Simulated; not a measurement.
# Cu4P4Na8, r2SCAN: a self-consistent calculation at fixed positions

Program: an electronic-structure code (development build), plane waves with its own PAW datasets. The cell is a slab in vacuum. It was generated, and needn't be a real material.

## Input

Lengths are in Å, energies in eV and positions fractional. Keys for the starting density, mixing and convergence are left out.

```yaml
crystal:
  lattice:
    - [5.508977, 0.0, 0.0]
    - [1.315311, 5.264086, 0.0]
    - [0.0, 0.0, 20.932684]
  atoms:
    - { symbol: Cu, position: [0.491792, 0.524827, 0.215126] }
    - { symbol: Cu, position: [0.444717, 0.564523, 0.455358] }
    - { symbol: Cu, position: [0.493636, 0.496959, 0.09021] }
    - { symbol: Cu, position: [0.478132, 0.539879, 0.33868] }
    - { symbol: P, position: [0.226504, 0.781583, 0.151252] }
    - { symbol: P, position: [0.19925, 0.806118, 0.39584] }
    - { symbol: P, position: [0.758727, 0.239948, 0.02918] }
    - { symbol: P, position: [0.736154, 0.274867, 0.277324] }
    - { symbol: Na, position: [0.674049, 0.979564, 0.151357] }
    - { symbol: Na, position: [0.658461, 0.013848, 0.398895] }
    - { symbol: Na, position: [0.310755, 0.045341, 0.029324] }
    - { symbol: Na, position: [0.293713, 0.072741, 0.276996] }
    - { symbol: Na, position: [0.966185, 0.698368, 0.028547] }
    - { symbol: Na, position: [0.936334, 0.718746, 0.277041] }
    - { symbol: Na, position: [0.016907, 0.33101, 0.151726] }
    - { symbol: Na, position: [0.000433, 0.360918, 0.395648] }
kpoints:
  mp_grid: { grid: [4, 4, 1], shift: [0.5, 0.0, 0.0] }
magnetization:
  spin_polarized: false
scf:
  occupations: { method: gaussian, width: 0.0586 }
  lower_state_search: "off"
hamiltonian:
  pseudopotentials: { kind: paw }
  xc: r2scan
basis:
  ecutwfc: 500
```

## Result

- Free energy: -41474.1070 eV per cell, -2592.1317 eV per atom (its zero depends on the PAW datasets)
- Energy extrapolated to zero smearing: -41474.1028 eV per cell
- Valence electrons: 168
- k-points at the start of the run: 8
- Spin: not polarised

Electrons near each atom are the smooth valence density's integral over a sphere (radii in Å: Cu 1.40, P 1.39, Na 1.40). The spheres may overlap, only waves up to 11 Å⁻¹ are summed, and the values aren't ionic charges.

| Atom | Electrons |
|---|---|
| Cu 1 | 18.92 |
| Cu 2 | 18.55 |
| Cu 3 | 18.76 |
| Cu 4 | 18.91 |
| P 5 | 4.64 |
| P 6 | 4.82 |
| P 7 | 4.45 |
| P 8 | 4.83 |
| Na 9 | 8.35 |
| Na 10 | 8.30 |
| Na 11 | 8.28 |
| Na 12 | 8.34 |
| Na 13 | 8.27 |
| Na 14 | 8.34 |
| Na 15 | 8.34 |
| Na 16 | 8.32 |

Long-wave Fourier components of the smooth valence density, as its integral over the cell times exp(-iG·r), in electrons:

| h k l | d, Å | Re | Im |
|---|---|---|---|
| 0 0 1 | 20.933 | 5.55 | -109 |
| 0 0 2 | 10.466 | -2.82 | 1.65 |
| 0 0 3 | 6.978 | 8.24 | -36.8 |
| 1 0 0 | 5.345 | -48.6 | -6.91 |
| 0 1 0 | 5.264 | -47.8 | 9.97 |
| 0 0 4 | 5.233 | -5.48 | -1.20 |
| 1 0 1 | 5.178 | 7.03 | 36.1 |
| 1 0 -1 | 5.178 | 11.6 | -28.9 |
| 0 1 1 | 5.105 | 14.4 | 26.2 |
| 0 1 -1 | 5.105 | 4.44 | -38.3 |
| 1 0 2 | 4.760 | 4.82 | -5.17 |
| 1 0 -2 | 4.760 | -1.43 | -3.00 |
| 0 1 2 | 4.703 | -3.01 | 0.49 |
| 0 1 -2 | 4.703 | 7.24 | 3.56 |

This state isn't known to be the ground state.
